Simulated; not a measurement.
# Ca16In7, a composed functional: a self-consistent calculation at fixed positions

Program: an electronic-structure code (development build), plane waves with its own PAW datasets. The cell is a crystal's, with a point defect. It was generated, and needn't be a real material.

## Input

Lengths are in Å, energies in eV and positions fractional. Keys for the starting density, mixing and convergence are left out.

```yaml
crystal:
  lattice:
    - [7.316235, -0.117989, -0.169134]
    - [-0.174229, 10.615284, 0.003202]
    - [-0.232254, 0.002977, 10.249302]
  atoms:
    - { symbol: Ca, position: [0.034145, 0.127576, 0.709435] }
    - { symbol: Ca, position: [0.058291, 0.615391, 0.69541] }
    - { symbol: Ca, position: [0.458297, 0.366236, 0.186227] }
    - { symbol: Ca, position: [0.466964, 0.853087, 0.199837] }
    - { symbol: Ca, position: [0.58636, 0.130529, 0.801092] }
    - { symbol: Ca, position: [0.525621, 0.625109, 0.784091] }
    - { symbol: Ca, position: [0.986116, 0.362296, 0.296115] }
    - { symbol: Ca, position: [0.969512, 0.887442, 0.30474] }
    - { symbol: In, position: [0.185667, 0.111692, 0.371799] }
    - { symbol: In, position: [0.237852, 0.648257, 0.392475] }
    - { symbol: In, position: [0.274053, 0.364588, 0.889213] }
    - { symbol: In, position: [0.737787, 0.116501, 0.106609] }
    - { symbol: In, position: [0.68703, 0.621299, 0.124853] }
    - { symbol: In, position: [0.757447, 0.382912, 0.607619] }
    - { symbol: In, position: [0.743393, 0.860182, 0.630025] }
    - { symbol: Ca, position: [0.137426, 0.119691, 0.075892] }
    - { symbol: Ca, position: [0.185889, 0.621659, 0.058249] }
    - { symbol: Ca, position: [0.33854, 0.368584, 0.568848] }
    - { symbol: Ca, position: [0.310419, 0.865324, 0.570589] }
    - { symbol: Ca, position: [0.67269, 0.116035, 0.444203] }
    - { symbol: Ca, position: [0.681218, 0.593735, 0.456979] }
    - { symbol: Ca, position: [0.824056, 0.360048, 0.964092] }
    - { symbol: Ca, position: [0.792908, 0.872011, 0.941777] }
kpoints:
  mp_grid: { grid: [3, 2, 2], shift: [0.5, 0.0, 0.0] }
magnetization:
  spin_polarized: false
scf:
  occupations: { method: fermi_dirac }
  lower_state_search: "off"
hamiltonian:
  pseudopotentials: { kind: paw }
  xc:
    exchange: { pbe: { weight: 1.0, kappa: 1.21, mu: 0.1049 } }
    correlation: pbe
basis:
  ecutwfc: 420
```

## Result

- Free energy: -67083.3409 eV per cell, -2916.6670 eV per atom (its zero depends on the PAW datasets)
- Energy extrapolated to zero smearing: -67083.0245 eV per cell
- Valence electrons: 251
- k-points at the start of the run: 8
- Spin: not polarised

Electrons near each atom are the smooth valence density's integral over a sphere (radii in Å: Ca 1.40, In 1.40). The spheres may overlap, only waves up to 11 Å⁻¹ are summed, and the values aren't ionic charges.

| Atom | Electrons |
|---|---|
| Ca 1 | 8.33 |
| Ca 2 | 8.36 |
| Ca 3 | 8.36 |
| Ca 4 | 8.36 |
| Ca 5 | 8.37 |
| Ca 6 | 8.36 |
| Ca 7 | 8.36 |
| Ca 8 | 8.40 |
| In 9 | 11.50 |
| In 10 | 11.45 |
| In 11 | 11.43 |
| In 12 | 11.52 |
| In 13 | 11.44 |
| In 14 | 11.52 |
| In 15 | 11.45 |
| Ca 16 | 8.44 |
| Ca 17 | 8.34 |
| Ca 18 | 8.39 |
| Ca 19 | 8.40 |
| Ca 20 | 8.35 |
| Ca 21 | 8.45 |
| Ca 22 | 8.41 |
| Ca 23 | 8.39 |

Long-wave Fourier components of the smooth valence density, as its integral over the cell times exp(-iG·r), in electrons:

| h k l | d, Å | Re | Im |
|---|---|---|---|
| 0 1 0 | 10.611 | -7.77 | -8.48 |
| 0 0 1 | 10.241 | -8.10 | -7.78 |
| 0 1 -1 | 7.371 | -6.53 | -2.81 |
| 0 1 1 | 7.367 | 0.23 | -18.2 |
| 1 0 0 | 7.308 | -0.99 | 13.0 |
| 1 -1 0 | 6.112 | 12.0 | 18.5 |
| 1 0 -1 | 6.082 | 8.99 | 13.5 |
| 1 1 0 | 5.929 | 7.13 | 2.46 |
| 1 0 1 | 5.824 | -10.8 | 4.87 |
| 1 -1 -1 | 5.338 | 11.8 | 12.4 |
| 0 2 0 | 5.306 | -3.51 | -10.3 |
| 1 1 -1 | 5.216 | 6.71 | 17.7 |
| 1 -1 1 | 5.163 | 3.86 | 14.1 |
| 0 0 2 | 5.121 | 3.29 | -18.2 |

This state isn't known to be the ground state.
